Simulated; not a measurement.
# MoCaO3, r2SCAN: a self-consistent calculation at fixed positions

Program: an electronic-structure code (development build), plane waves with its own PAW datasets. The cell is a known structure type with other elements put in, then strained and with its atoms displaced. It was generated, and needn't be a real material.

## Input

Lengths are in Å, energies in eV and positions fractional. Keys for the starting density, mixing and convergence are left out.

```yaml
crystal:
  lattice:
    - [3.991424, -0.002907, 0.000165]
    - [-0.002907, 3.994607, 0.000577]
    - [0.000165, 0.000577, 3.998926]
  atoms:
    - { symbol: Mo, position: [0.437457, 0.484546, 0.529831] }
    - { symbol: Ca, position: [0.960282, 0.00212, 0.97622] }
    - { symbol: O, position: [0.473678, 0.487728, 0.035236] }
    - { symbol: O, position: [0.007476, 0.515833, 0.497972] }
    - { symbol: O, position: [0.524057, 0.99085, 0.499515] }
kpoints:
  mp_grid: { grid: [5, 5, 5], shift: [0.5, 0.0, 0.5] }
magnetization:
  spin_polarized: false
scf:
  occupations: { method: fermi_dirac }
  lower_state_search: "off"
hamiltonian:
  pseudopotentials: { kind: paw }
  xc: r2scan
basis:
  ecutwfc: 500
```

## Result

- Free energy: -8498.5900 eV per cell, -1699.7180 eV per atom (its zero depends on the PAW datasets)
- Energy extrapolated to zero smearing: -8498.5355 eV per cell
- Valence electrons: 42
- k-points at the start of the run: 63
- Spin: not polarised

Electrons near each atom are the smooth valence density's integral over a sphere (radii in Å: Mo 1.40, Ca 1.40, O 0.95). The spheres may overlap, only waves up to 11 Å⁻¹ are summed, and the values aren't ionic charges.

| Atom | Electrons |
|---|---|
| Mo 1 | 13.65 |
| Ca 2 | 8.30 |
| O 3 | 5.76 |
| O 4 | 5.87 |
| O 5 | 5.75 |

Long-wave Fourier components of the smooth valence density, as the integral over the cell of the density times exp(-iG·r), in electrons:

| h k l | d, Å | Re | Im |
|---|---|---|---|
| 0 0 1 | 3.999 | -7.98 | 1.60 |
| 0 1 0 | 3.995 | -7.87 | -0.62 |
| 1 0 0 | 3.991 | -7.46 | -2.31 |
| 0 1 1 | 2.826 | 8.02 | 0.06 |
| 0 1 -1 | 2.826 | 7.86 | -0.86 |
| 1 -1 0 | 2.825 | 7.71 | 4.58 |
| 1 0 1 | 2.825 | 7.50 | 3.30 |
| 1 0 -1 | 2.825 | 7.15 | 2.42 |
| 1 1 0 | 2.821 | 7.00 | 6.74 |
| 1 -1 -1 | 2.308 | 10.0 | -1.65 |
| 1 -1 1 | 2.308 | 9.20 | 0.12 |
| 1 1 1 | 2.306 | 9.54 | -0.81 |
| 1 1 -1 | 2.305 | 10.4 | -2.43 |
| 0 0 2 | 2.000 | 16.2 | -1.75 |

This state isn't known to be the ground state.
